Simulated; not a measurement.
# OsHf, r2SCAN with spin-orbit coupling: a self-consistent calculation at fixed positions

Program: an electronic-structure code (development build), plane waves with its own PAW datasets. The cell is strained, with displaced atoms. It was generated, and needn't be a real material.

## Input

Lengths are in Å, energies in eV and positions fractional. Keys for the starting density, mixing and convergence are left out.

```yaml
crystal:
  lattice:
    - [3.306437, -0.042079, 0.000501]
    - [-0.042079, 3.208813, -0.039547]
    - [0.000501, -0.039547, 3.360177]
  atoms:
    - { symbol: Os, position: [0.453126, 0.522622, 0.51053], spin: 2, spin_axis: [0.00015, -0.01177, 0.99993] }
    - { symbol: Hf, position: [0.972468, 0.018798, 0.029235] }
kpoints:
  mp_grid: { grid: [5, 6, 5], shift: [0.5, 0.0, 0.0] }
magnetization:
  noncollinear: true
  spin_orbit: true
scf:
  occupations: { method: cold, width: 0.0341 }
hamiltonian:
  pseudopotentials: { kind: paw_fr }
  xc: r2scan
basis:
  ecutwfc: 500
```

## Result

- Free energy: -27081.9323 eV per cell, -13540.9661 eV per atom (its zero depends on the PAW datasets)
- Energy extrapolated to zero smearing: -27081.9322 eV per cell
- Valence electrons: 42
- k-points at the start of the run: 150
- Spin: spinor wavefunctions, with every site's spin moment under 0.01 μB

Electrons near each atom are the smooth valence density's integral over a sphere (radii in Å: Os 1.40, Hf 1.40). The spheres may overlap, only waves up to 11 Å⁻¹ are summed, and the values aren't ionic charges.

| Atom | Electrons |
|---|---|
| Os 1 | 14.87 |
| Hf 2 | 24.10 |

Long-wave Fourier components of the smooth valence density, as its integral over the cell times exp(-iG·r), in electrons:

| h k l | d, Å | Re | Im |
|---|---|---|---|
| 0 0 1 | 3.359 | 8.19 | -2.75 |
| 1 0 0 | 3.306 | 8.63 | 0.26 |
| 0 1 0 | 3.207 | 8.40 | -0.76 |
| 1 0 -1 | 2.356 | 19.7 | 7.37 |
| 1 0 1 | 2.356 | 20.8 | 1.36 |
| 0 1 -1 | 2.348 | 20.9 | 0.43 |
| 1 -1 0 | 2.332 | 19.6 | 6.87 |
| 0 1 1 | 2.292 | 19.6 | -5.47 |
| 1 1 0 | 2.273 | 20.1 | 1.72 |
| 1 -1 1 | 1.932 | 7.21 | -0.45 |
| 1 -1 -1 | 1.900 | 6.18 | 3.03 |
| 1 1 -1 | 1.898 | 6.65 | 1.71 |
| 1 1 1 | 1.868 | 6.72 | -1.80 |
| 0 0 2 | 1.680 | 12.3 | -3.88 |

This state isn't known to be the ground state.
